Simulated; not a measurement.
# Cu4N8Li4, PBE +U: a self-consistent calculation at fixed positions

Program: an electronic-structure code (development build), plane waves with its own PAW datasets. The cell is a known structure type with other elements put in, at an estimated volume. It was generated, and needn't be a real material.

## Input

Lengths are in Å, energies in eV and positions fractional. Keys for the starting density, mixing and convergence are left out.

```yaml
crystal:
  lattice:
    - [2.6871552, 0.0, 0.0]
    - [-1.34357809, 2.32714946, 0.0]
    - [0.0, 0.0, 21.18260307]
  atoms:
    - { symbol: Cu, position: [0.6667, 0.3333, 0.125], spin: 1.0 }
    - { symbol: Cu, position: [0.6667, 0.3333, 0.625], spin: 1.0 }
    - { symbol: Cu, position: [0.3334, 0.6667, 0.375], spin: -1.0 }
    - { symbol: Cu, position: [0.3334, 0.6667, 0.875], spin: -1.0 }
    - { symbol: "N", position: [0.3333, 0.6667, 0.0709] }
    - { symbol: "N", position: [0.3333, 0.6667, 0.5709] }
    - { symbol: "N", position: [0.6666, 0.3333, 0.3209] }
    - { symbol: "N", position: [0.6666, 0.3333, 0.8209] }
    - { symbol: "N", position: [0.3333, 0.6667, 0.1791] }
    - { symbol: "N", position: [0.3333, 0.6667, 0.6791] }
    - { symbol: "N", position: [0.6667, 0.3334, 0.4291] }
    - { symbol: "N", position: [0.6667, 0.3334, 0.9291] }
    - { symbol: Li, position: [0.0, 0.0, 0.0] }
    - { symbol: Li, position: [0.0, 0.0, 0.5] }
    - { symbol: Li, position: [0.0, 0.0, 0.25] }
    - { symbol: Li, position: [0.0, 0.0, 0.75] }
kpoints:
  mp_grid: { grid: [8, 8, 1], shift: [0.0, 0.0, 0.5] }
magnetization:
  spin_polarized: true
scf:
  occupations: { method: gaussian, width: 0.1249 }
  lower_state_search: "off"
hamiltonian:
  pseudopotentials: { kind: paw }
  xc: pbe
  hubbard:
    projectors: all-electron-ortho-atomic
    sites: [{ species: Cu, l: d, u_eff: 6.43 }]
basis:
  ecutwfc: 420
```

## Result

- Free energy: -30367.6305 eV per cell, -1897.9769 eV per atom (its zero depends on the PAW datasets)
- Energy extrapolated to zero smearing: -30367.5910 eV per cell
- Valence electrons: 128
- k-points at the start of the run: 34
- Spin: collinear
- Total spin moment of the cell: about 0.0 μB

Electrons near each atom are the smooth valence density's integral over a sphere (radii in Å: Cu 1.40, N 1.02, Li 1.40). The spheres may overlap, only waves up to 11 Å⁻¹ are summed, and the values aren't ionic charges. The spin moments are the program's own, from other spheres that don't overlap.

| Atom | Electrons | Spin moment, μB |
|---|---|---|
| Cu 1 | 20.26 | 0.09 |
| Cu 2 | 20.26 | 0.09 |
| Cu 3 | 20.26 | -0.09 |
| Cu 4 | 20.26 | -0.09 |
| N 5 | 4.73 | 0.11 |
| N 6 | 4.73 | 0.11 |
| N 7 | 4.73 | -0.11 |
| N 8 | 4.73 | -0.11 |
| N 9 | 4.73 | 0.11 |
| N 10 | 4.73 | 0.11 |
| N 11 | 4.73 | -0.11 |
| N 12 | 4.73 | -0.11 |
| Li 13 | 3.40 | 0.00 |
| Li 14 | 3.40 | 0.00 |
| Li 15 | 3.40 | 0.00 |
| Li 16 | 3.40 | 0.00 |

Long-wave Fourier components of the smooth valence density, as its integral over the cell times exp(-iG·r), in electrons:

| h k l | d, Å | Re | Im |
|---|---|---|---|
| 0 0 4 | 5.296 | -66.2 | 0.00 |
| 0 0 8 | 2.648 | 39.7 | 0.00 |
| 0 1 0 | 2.327 | -29.0 | 0.00 |
| 1 -1 0 | 2.327 | -29.0 | 0.00 |
| 1 0 0 | 2.327 | -29.0 | 0.01 |
| 0 1 2 | 2.273 | -29.9 | 0.00 |
| 0 1 -2 | 2.273 | 29.9 | 0.00 |
| 1 -1 2 | 2.273 | -29.9 | 0.02 |
| 1 -1 -2 | 2.273 | 29.9 | -0.02 |
| 1 0 2 | 2.273 | 29.9 | -0.01 |
| 1 0 -2 | 2.273 | -29.9 | 0.02 |
| 0 1 4 | 2.131 | 31.8 | 0.00 |
| 0 1 -4 | 2.131 | 31.8 | 0.00 |
| 1 -1 4 | 2.131 | 31.8 | -0.01 |

This state isn't known to be the ground state.
